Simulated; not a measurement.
# RbBr, PBE: a self-consistent calculation at fixed positions

Program: an electronic-structure code (development build), plane waves with its own PAW datasets. The cell is strained, with displaced atoms. It was generated, and needn't be a real material.

## Input

Lengths are in Å, energies in eV and positions fractional. Keys for the starting density, mixing and convergence are left out.

```yaml
crystal:
  lattice:
    - [0.05324, 3.440862, 3.482052]
    - [3.437373, 0.021023, 3.514269]
    - [3.456199, 3.491905, 0.002197]
  atoms:
    - { symbol: Rb, position: [0.993478, 0.023373, 0.987054] }
    - { symbol: Br, position: [0.487408, 0.54019, 0.467025] }
kpoints:
  mp_grid: { grid: [5, 5, 5], shift: [0.0, 0.0, 0.0] }
magnetization:
  spin_polarized: false
scf:
  occupations: { method: fermi_dirac }
  lower_state_search: "off"
hamiltonian:
  pseudopotentials: { kind: paw }
  xc: pbe
basis:
  ecutwfc: 420
```

## Result

- Free energy: -6054.0562 eV per cell, -3027.0281 eV per atom (its zero depends on the PAW datasets)
- Energy extrapolated to zero smearing: -6054.0562 eV per cell
- Valence electrons: 16
- k-points at the start of the run: 63
- Spin: not polarised

Electrons near each atom are the smooth valence density's integral over a sphere (radii in Å: Rb 1.40, Br 1.40). The spheres may overlap, only waves up to 11 Å⁻¹ are summed, and the values aren't ionic charges.

| Atom | Electrons |
|---|---|
| Rb 1 | 7.45 |
| Br 2 | 6.10 |

Long-wave Fourier components of the smooth valence density, as its integral over the cell times exp(-iG·r), in electrons:

| h k l | d, Å | Re | Im |
|---|---|---|---|
| 1 1 1 | 4.022 | 1.19 | -0.29 |
| 0 0 1 | 4.018 | 1.27 | -0.46 |
| 0 1 0 | 3.988 | 1.27 | 0.28 |
| 1 0 0 | 3.939 | 1.21 | -0.12 |
| 1 1 0 | 3.497 | 8.63 | -1.17 |
| 1 0 1 | 3.455 | 8.40 | 1.64 |
| 0 1 1 | 3.420 | 8.47 | -0.48 |
| 0 1 -1 | 2.469 | 4.58 | -1.49 |
| 1 2 1 | 2.457 | 4.71 | -0.90 |
| 1 1 2 | 2.456 | 4.73 | 0.59 |
| 2 1 1 | 2.447 | 4.74 | 0.25 |
| 1 0 -1 | 2.433 | 4.67 | -0.34 |
| 1 -1 0 | 2.405 | 4.41 | 1.08 |
| 1 2 0 | 2.109 | 1.22 | -0.14 |

This state isn't known to be the ground state.
